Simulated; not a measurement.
# DySi2, r2SCAN0: a self-consistent calculation at fixed positions

Program: an electronic-structure code (development build), plane waves with its own PAW datasets. The cell is a known structure type with other elements put in, at an estimated volume. It was generated, and needn't be a real material.

## Input

Lengths are in Å, energies in eV and positions fractional. Keys for the starting density, mixing and convergence are left out.

```yaml
crystal:
  lattice:
    - [1.847726, 3.200352, 0.0]
    - [-1.847726, 3.200352, 0.0]
    - [0.0, 0.0, 4.315856]
  atoms:
    - { symbol: Dy, position: [0.0, 0.0, 0.0], spin: 5.0 }
    - { symbol: Si, position: [0.3333, 0.3334, 0.5] }
    - { symbol: Si, position: [0.6666, 0.6667, 0.5] }
kpoints:
  mp_grid: { grid: [6, 6, 4], shift: [0, 0, 0] }
magnetization:
  spin_polarized: true
scf:
  occupations: { method: fermi_dirac, width: 0.0205 }
hamiltonian:
  pseudopotentials: { kind: paw }
  xc: r2scan0
basis:
  ecutwfc: 500
```

## Result

- Free energy: -11893.4746 eV per cell, -3964.4915 eV per atom (its zero depends on the PAW datasets)
- Energy extrapolated to zero smearing: -11893.4746 eV per cell
- Valence electrons: 28
- k-points at the start of the run: 39
- Spin: collinear
- Total spin moment of the cell: about 4.9 μB

Electrons near each atom are the smooth valence density's integral over a sphere (radii in Å: Dy 1.40, Si 1.40). The spheres may overlap, only waves up to 11 Å⁻¹ are summed, and the values aren't ionic charges. The spin moments are the program's own, from other spheres that don't overlap.

| Atom | Electrons | Spin moment, μB |
|---|---|---|
| Dy 1 | 17.81 | 5.02 |
| Si 2 | 4.19 | -0.02 |
| Si 3 | 4.19 | -0.02 |

Long-wave Fourier components of the smooth valence density, as the integral over the cell of the density times exp(-iG·r), in electrons:

| h k l | d, Å | Re | Im |
|---|---|---|---|
| 0 0 1 | 4.316 | 11.0 | 0.00 |
| 0 1 0 | 3.200 | 11.7 | 0.00 |
| 1 0 0 | 3.200 | 11.7 | 0.00 |
| 1 1 0 | 3.200 | 11.7 | 0.00 |
| 0 1 1 | 2.571 | 11.6 | 0.00 |
| 0 1 -1 | 2.571 | 11.6 | 0.00 |
| 1 0 1 | 2.571 | 11.6 | 0.00 |
| 1 0 -1 | 2.571 | 11.6 | 0.00 |
| 1 1 1 | 2.571 | 11.6 | 0.00 |
| 1 1 -1 | 2.571 | 11.6 | 0.00 |
| 0 0 2 | 2.158 | 9.59 | 0.00 |
| 1 -1 0 | 1.848 | 7.44 | 0.00 |
| 1 2 0 | 1.848 | 7.49 | 0.00 |
| 2 1 0 | 1.848 | 7.43 | 0.00 |

This state isn't known to be the ground state. A hybrid can settle in a wrong state on a partly filled d or f shell, so these values are doubtful.
